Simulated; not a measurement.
# Mg12Nd, a composed functional: a self-consistent calculation at fixed positions

Program: an electronic-structure code (development build), plane waves with its own PAW datasets. The cell matches entry 1523592 of the Crystallography Open Database, at 1.020 times its volume per atom.

## Input

Lengths are in Å, energies in eV and positions fractional. Keys for the starting density, mixing and convergence are left out.

```yaml
crystal:
  lattice:
    - [-5.18888563, 5.18888563, 2.98448999]
    - [5.18888563, -5.18888563, 2.98448999]
    - [5.18888563, 5.18888563, -2.98448999]
  atoms:
    - { symbol: Mg, position: [0.5, 0.5, 0.5] }
    - { symbol: Mg, position: [0.5, 0.0, 0.0] }
    - { symbol: Mg, position: [0.0, 0.0, 0.5] }
    - { symbol: Mg, position: [0.0, 0.5, 0.0] }
    - { symbol: Nd, position: [0.0, 0.0, 0.0] }
    - { symbol: Mg, position: [0.0, 0.361, 0.361] }
    - { symbol: Mg, position: [0.361, 0.0, 0.361] }
    - { symbol: Mg, position: [0.0, 0.639, 0.639] }
    - { symbol: Mg, position: [0.639, 0.0, 0.639] }
    - { symbol: Mg, position: [0.5, 0.277, 0.777] }
    - { symbol: Mg, position: [0.277, 0.5, 0.777] }
    - { symbol: Mg, position: [0.5, 0.723, 0.223] }
    - { symbol: Mg, position: [0.723, 0.5, 0.223] }
kpoints:
  mp_grid: { grid: [4, 4, 3], shift: [0.0, 0.0, 0.0] }
magnetization:
  spin_polarized: false
scf:
  occupations: { method: fermi_dirac }
  lower_state_search: "off"
hamiltonian:
  pseudopotentials: { kind: paw }
  xc: { exchange: { pbe: 0.89, slater: 0.11 }, correlation: pbe }
basis:
  ecutwfc: 420
```

## Result

- Free energy: -30341.4999 eV per cell, -2333.9615 eV per atom (its zero depends on the PAW datasets)
- Energy extrapolated to zero smearing: -30341.0373 eV per cell
- Valence electrons: 134
- k-points at the start of the run: 17
- Spin: not polarised

Electrons near each atom are the smooth valence density's integral over a sphere (radii in Å: Mg 1.40, Nd 1.40). The spheres may overlap, only waves up to 11 Å⁻¹ are summed, and the values aren't ionic charges.

| Atom | Electrons |
|---|---|
| Mg 1 | 8.93 |
| Mg 2 | 8.93 |
| Mg 3 | 8.93 |
| Mg 4 | 8.93 |
| Nd 5 | 11.42 |
| Mg 6 | 8.85 |
| Mg 7 | 8.85 |
| Mg 8 | 8.85 |
| Mg 9 | 8.85 |
| Mg 10 | 8.88 |
| Mg 11 | 8.88 |
| Mg 12 | 8.88 |
| Mg 13 | 8.88 |

Long-wave Fourier components of the smooth valence density, as its integral over the cell times exp(-iG·r), in electrons:

| h k l | d, Å | Re | Im |
|---|---|---|---|
| 1 -1 0 | 7.338 | -5.49 | 0.00 |
| 0 0 1 | 7.338 | -5.48 | 0.00 |
| 1 -1 -1 | 5.189 | -8.91 | 0.00 |
| 1 -1 1 | 5.189 | -8.91 | 0.00 |
| 1 0 -1 | 5.174 | -3.58 | 0.00 |
| 0 1 0 | 5.174 | -3.58 | 0.00 |
| 0 1 -1 | 5.174 | -3.58 | 0.00 |
| 1 0 0 | 5.174 | -3.58 | 0.00 |
| 2 -2 0 | 3.669 | 4.43 | 0.00 |
| 0 0 2 | 3.669 | 4.44 | 0.00 |
| 2 -1 0 | 3.664 | 7.40 | 0.00 |
| 2 -1 -1 | 3.664 | 7.41 | 0.00 |
| 0 1 1 | 3.664 | 7.40 | 0.00 |
| 0 1 -2 | 3.664 | 7.40 | 0.00 |

This state isn't known to be the ground state.
